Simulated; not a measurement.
# Sr2Bi6, PBE: a self-consistent calculation at fixed positions

Program: an electronic-structure code (development build), plane waves with its own PAW datasets. The cell is a known structure type with other elements put in, then strained and with its atoms displaced. It was generated, and needn't be a real material.

## Input

Lengths are in Å, energies in eV and positions fractional. Keys for the starting density, mixing and convergence are left out.

```yaml
crystal:
  lattice:
    - [3.856204, 6.546224, 0.044116]
    - [3.665767, -6.435907, -0.06339]
    - [2.503123, -0.017581, -6.452615]
  atoms:
    - { symbol: Sr, position: [0.16336, 0.836923, 0.002342] }
    - { symbol: Sr, position: [0.845735, 0.172537, 0.997849] }
    - { symbol: Bi, position: [0.219404, 0.221091, 0.750402] }
    - { symbol: Bi, position: [0.777238, 0.772979, 0.253048] }
    - { symbol: Bi, position: [0.424819, 0.074284, 0.244755] }
    - { symbol: Bi, position: [0.941296, 0.578945, 0.760093] }
    - { symbol: Bi, position: [0.583917, 0.928855, 0.762467] }
    - { symbol: Bi, position: [0.072747, 0.419469, 0.243382] }
kpoints:
  mp_grid: { grid: [3, 3, 3], shift: [0.0, 0.0, 0.0] }
magnetization:
  spin_polarized: false
scf:
  occupations: { method: fermi_dirac }
  lower_state_search: "off"
hamiltonian:
  pseudopotentials: { kind: paw }
  xc: pbe
basis:
  ecutwfc: 420
```

## Result

- Free energy: -81460.1382 eV per cell, -10182.5173 eV per atom (its zero depends on the PAW datasets)
- Energy extrapolated to zero smearing: -81459.9903 eV per cell
- Valence electrons: 110
- k-points at the start of the run: 14
- Spin: not polarised

Electrons near each atom are the smooth valence density's integral over a sphere (radii in Å: Sr 1.40, Bi 1.40). The spheres may overlap, only waves up to 11 Å⁻¹ are summed, and the values aren't ionic charges.

| Atom | Electrons |
|---|---|
| Sr 1 | 8.48 |
| Sr 2 | 8.50 |
| Bi 3 | 12.82 |
| Bi 4 | 12.80 |
| Bi 5 | 12.76 |
| Bi 6 | 12.81 |
| Bi 7 | 12.76 |
| Bi 8 | 12.79 |

Long-wave Fourier components of the smooth valence density, as its integral over the cell times exp(-iG·r), in electrons:

| h k l | d, Å | Re | Im |
|---|---|---|---|
| 1 -1 0 | 6.488 | -12.3 | 0.81 |
| 0 0 1 | 6.446 | 18.9 | -0.05 |
| 1 0 0 | 6.251 | 14.3 | -0.61 |
| 0 1 0 | 6.079 | 12.5 | -0.49 |
| 1 0 1 | 5.429 | 10.6 | 0.87 |
| 0 1 1 | 5.377 | 9.33 | 0.32 |
| 1 -1 -1 | 4.612 | -6.86 | 0.78 |
| 1 -1 1 | 4.535 | -9.05 | -0.23 |
| 1 0 -1 | 3.910 | 4.63 | -0.95 |
| 0 1 -1 | 3.844 | 4.50 | -0.48 |
| 2 -1 0 | 3.736 | -10.1 | 0.66 |
| 1 1 1 | 3.692 | 13.5 | -0.31 |
| 1 -2 0 | 3.626 | -8.53 | -0.55 |
| 2 -1 1 | 3.519 | 42.4 | -2.89 |

This state isn't known to be the ground state.
